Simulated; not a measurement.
# As6Ti2, a composed functional: a self-consistent calculation at fixed positions

Program: an electronic-structure code (development build), plane waves with its own PAW datasets. The cell is a known structure type with other elements put in, then strained and with its atoms displaced. It was generated, and needn't be a real material.

## Input

Lengths are in Å, energies in eV and positions fractional. Keys for the starting density, mixing and convergence are left out.

```yaml
crystal:
  lattice:
    - [6.156219, 0.09104, -0.009724]
    - [-2.999267, 5.679951, 0.092405]
    - [-3.059966, 1.947562, 5.422704]
  atoms:
    - { symbol: As, position: [0.814512, 0.744406, 0.753422] }
    - { symbol: As, position: [0.259411, 0.314338, 0.744941] }
    - { symbol: As, position: [0.705903, 0.19041, 0.748971] }
    - { symbol: As, position: [0.189283, 0.245382, 0.236356] }
    - { symbol: As, position: [0.741981, 0.680679, 0.248988] }
    - { symbol: As, position: [0.310169, 0.809104, 0.249933] }
    - { symbol: Ti, position: [0.006029, 0.001049, 0.002608] }
    - { symbol: Ti, position: [0.500884, 0.506628, 0.493831] }
kpoints:
  mp_grid: { grid: [4, 4, 4], shift: [0.5, 0.0, 0.0] }
magnetization:
  spin_polarized: false
scf:
  occupations: { method: gaussian, width: 0.2438 }
  lower_state_search: "off"
hamiltonian:
  pseudopotentials: { kind: paw }
  xc: { exchange: r2scan, correlation: pbesol }
basis:
  ecutwfc: 500
```

## Result

- Free energy: -34233.5407 eV per cell, -4279.1926 eV per atom (its zero depends on the PAW datasets)
- Energy extrapolated to zero smearing: -34233.4800 eV per cell
- Valence electrons: 114
- k-points at the start of the run: 32
- Spin: not polarised

Electrons near each atom are the smooth valence density's integral over a sphere (radii in Å: As 1.40, Ti 1.40). The spheres may overlap, only waves up to 11 Å⁻¹ are summed, and the values aren't ionic charges.

| Atom | Electrons |
|---|---|
| As 1 | 13.95 |
| As 2 | 14.12 |
| As 3 | 14.16 |
| As 4 | 14.00 |
| As 5 | 14.14 |
| As 6 | 14.24 |
| Ti 7 | 12.01 |
| Ti 8 | 11.96 |

Long-wave Fourier components of the smooth valence density, as its integral over the cell times exp(-iG·r), in electrons:

| h k l | d, Å | Re | Im |
|---|---|---|---|
| 0 0 1 | 5.387 | 0.99 | -0.53 |
| 0 1 0 | 5.342 | -1.18 | 0.21 |
| 1 0 0 | 5.213 | 0.17 | -0.03 |
| 1 -1 -1 | 5.112 | 1.48 | 0.12 |
| 0 1 1 | 4.739 | 40.6 | -0.96 |
| 1 0 -1 | 4.515 | 40.8 | -2.32 |
| 1 -1 0 | 4.428 | 39.7 | -0.11 |
| 1 1 0 | 3.284 | -6.38 | -2.16 |
| 1 0 1 | 3.271 | -2.12 | 0.68 |
| 1 -1 -2 | 3.253 | -3.13 | 1.79 |
| 0 1 -1 | 3.253 | -2.02 | -0.48 |
| 1 -2 -1 | 3.201 | -8.03 | 2.66 |
| 2 -1 -1 | 3.077 | -8.88 | 1.15 |
| 0 1 2 | 2.852 | -1.74 | -0.39 |

This state isn't known to be the ground state.
